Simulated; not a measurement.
# BiRbF6, a composed functional: a self-consistent calculation at fixed positions

Program: an electronic-structure code (development build), plane waves with its own PAW datasets. The cell is strained, with displaced atoms. It was generated, and needn't be a real material.

## Input

Lengths are in Å, energies in eV and positions fractional. Keys for the starting density, mixing and convergence are left out.

```yaml
crystal:
  lattice:
    - [3.727664, 2.227548, 2.69892]
    - [-3.812324, 2.263385, 2.792721]
    - [-0.011294, -4.144328, 2.452379]
  atoms:
    - { symbol: Bi, position: [0.991374, 0.005571, 0.99974] }
    - { symbol: Rb, position: [0.498793, 0.500644, 0.496933] }
    - { symbol: F, position: [0.718076, 0.780698, 0.099139] }
    - { symbol: F, position: [0.107171, 0.715276, 0.784663] }
    - { symbol: F, position: [0.784439, 0.100404, 0.716881] }
    - { symbol: F, position: [0.286054, 0.217444, 0.901337] }
    - { symbol: F, position: [0.895451, 0.286089, 0.21474] }
    - { symbol: F, position: [0.207715, 0.902893, 0.27484] }
kpoints:
  mp_grid: { grid: [4, 4, 4], shift: [0.0, 0.5, 0.0] }
magnetization:
  spin_polarized: false
scf:
  occupations: { method: methfessel_paxton, width: 0.0186 }
  lower_state_search: "off"
hamiltonian:
  pseudopotentials: { kind: paw }
  xc: { exchange: r2scan, correlation: pbe }
basis:
  ecutwfc: 500
```

## Result

- Free energy: -20545.3746 eV per cell, -2568.1718 eV per atom (its zero depends on the PAW datasets)
- Energy extrapolated to zero smearing: -20545.3746 eV per cell
- Valence electrons: 66
- k-points at the start of the run: 32
- Spin: not polarised

Electrons near each atom are the smooth valence density's integral over a sphere (radii in Å: Bi 1.40, Rb 1.40, F 0.96). The spheres may overlap, only waves up to 11 Å⁻¹ are summed, and the values aren't ionic charges.

| Atom | Electrons |
|---|---|
| Bi 1 | 14.74 |
| Rb 2 | 7.47 |
| F 3 | 6.83 |
| F 4 | 6.82 |
| F 5 | 6.92 |
| F 6 | 6.81 |
| F 7 | 6.87 |
| F 8 | 6.91 |

Long-wave Fourier components of the smooth valence density, as its integral over the cell times exp(-iG·r), in electrons:

| h k l | d, Å | Re | Im |
|---|---|---|---|
| 0 1 0 | 5.201 | 15.0 | -0.42 |
| 1 0 0 | 5.070 | 15.2 | 0.53 |
| 0 0 1 | 4.761 | 15.5 | -0.16 |
| 1 -1 0 | 3.769 | 11.9 | 0.53 |
| 0 1 -1 | 3.713 | 11.8 | -0.24 |
| 1 0 -1 | 3.688 | 11.2 | 0.54 |
| 1 1 0 | 3.506 | 16.0 | 0.34 |
| 0 1 1 | 3.340 | 15.1 | -0.08 |
| 1 0 1 | 3.287 | 15.1 | -0.11 |
| 1 1 -1 | 3.051 | 11.0 | 0.04 |
| 1 -1 -1 | 2.967 | 11.2 | 0.76 |
| 1 -1 1 | 2.943 | 9.83 | -0.23 |
| 1 1 1 | 2.639 | -21.1 | -0.10 |
| 0 2 0 | 2.600 | -5.20 | -0.59 |

This state isn't known to be the ground state.
